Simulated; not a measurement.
# Ga2Mo6H, r2SCAN: a self-consistent calculation at fixed positions

Program: an electronic-structure code (development build), plane waves with its own PAW datasets. The cell is a crystal's, with a point defect. It was generated, and needn't be a real material.

## Input

Lengths are in Å, energies in eV and positions fractional. Keys for the starting density, mixing and convergence are left out.

```yaml
crystal:
  lattice:
    - [5.065018, -0.020896, 0.121457]
    - [-0.020896, 4.89621, -0.038076]
    - [0.121457, -0.038076, 5.056057]
  atoms:
    - { symbol: Ga, position: [0.942285, 0.978931, 0.019975] }
    - { symbol: Ga, position: [0.511271, 0.461866, 0.485579] }
    - { symbol: Mo, position: [0.234034, 0.967691, 0.488759] }
    - { symbol: Mo, position: [0.500274, 0.742359, 0.02656] }
    - { symbol: Mo, position: [0.74163, 0.995239, 0.466101] }
    - { symbol: Mo, position: [0.480958, 0.237599, 0.963901] }
    - { symbol: Mo, position: [0.016503, 0.472636, 0.705022] }
    - { symbol: Mo, position: [0.992869, 0.49712, 0.225432] }
    - { symbol: H, position: [0.238776, 0.779279, 0.802592] }
kpoints:
  mp_grid: { grid: [4, 4, 4], shift: [0.0, 0.5, 0.0] }
magnetization:
  spin_polarized: false
scf:
  occupations: { method: gaussian, width: 0.1687 }
  lower_state_search: "off"
hamiltonian:
  pseudopotentials: { kind: paw }
  xc: r2scan
basis:
  ecutwfc: 500
```

## Result

- Free energy: -37401.5071 eV per cell, -4155.7230 eV per atom (its zero depends on the PAW datasets)
- Energy extrapolated to zero smearing: -37401.4759 eV per cell
- Valence electrons: 111
- k-points at the start of the run: 32
- Spin: not polarised

Electrons near each atom are the smooth valence density's integral over a sphere (radii in Å: Ga 1.40, Mo 1.40, H 0.66). The spheres may overlap, only waves up to 11 Å⁻¹ are summed, and the values aren't ionic charges.

| Atom | Electrons |
|---|---|
| Ga 1 | 12.60 |
| Ga 2 | 12.51 |
| Mo 3 | 12.84 |
| Mo 4 | 13.00 |
| Mo 5 | 12.90 |
| Mo 6 | 12.83 |
| Mo 7 | 12.83 |
| Mo 8 | 12.85 |
| H 9 | 0.76 |

Long-wave Fourier components of the smooth valence density, as its integral over the cell times exp(-iG·r), in electrons:

| h k l | d, Å | Re | Im |
|---|---|---|---|
| 1 0 0 | 5.061 | -0.11 | 2.03 |
| 0 0 1 | 5.051 | -1.36 | -4.48 |
| 0 1 0 | 4.896 | 0.62 | 0.11 |
| 1 0 1 | 3.664 | 3.70 | 1.01 |
| 0 1 -1 | 3.542 | -1.27 | 4.51 |
| 1 -1 0 | 3.533 | 0.40 | 1.34 |
| 1 1 0 | 3.505 | 1.85 | 5.35 |
| 1 0 -1 | 3.492 | -4.05 | 2.98 |
| 0 1 1 | 3.489 | 7.49 | 0.18 |
| 1 -1 1 | 2.957 | 4.51 | 2.54 |
| 1 1 1 | 2.910 | -3.61 | 0.95 |
| 1 1 -1 | 2.850 | -1.50 | 3.74 |
| 1 -1 -1 | 2.837 | 0.44 | 6.13 |
| 2 0 0 | 2.530 | 26.2 | 3.04 |

This state isn't known to be the ground state.
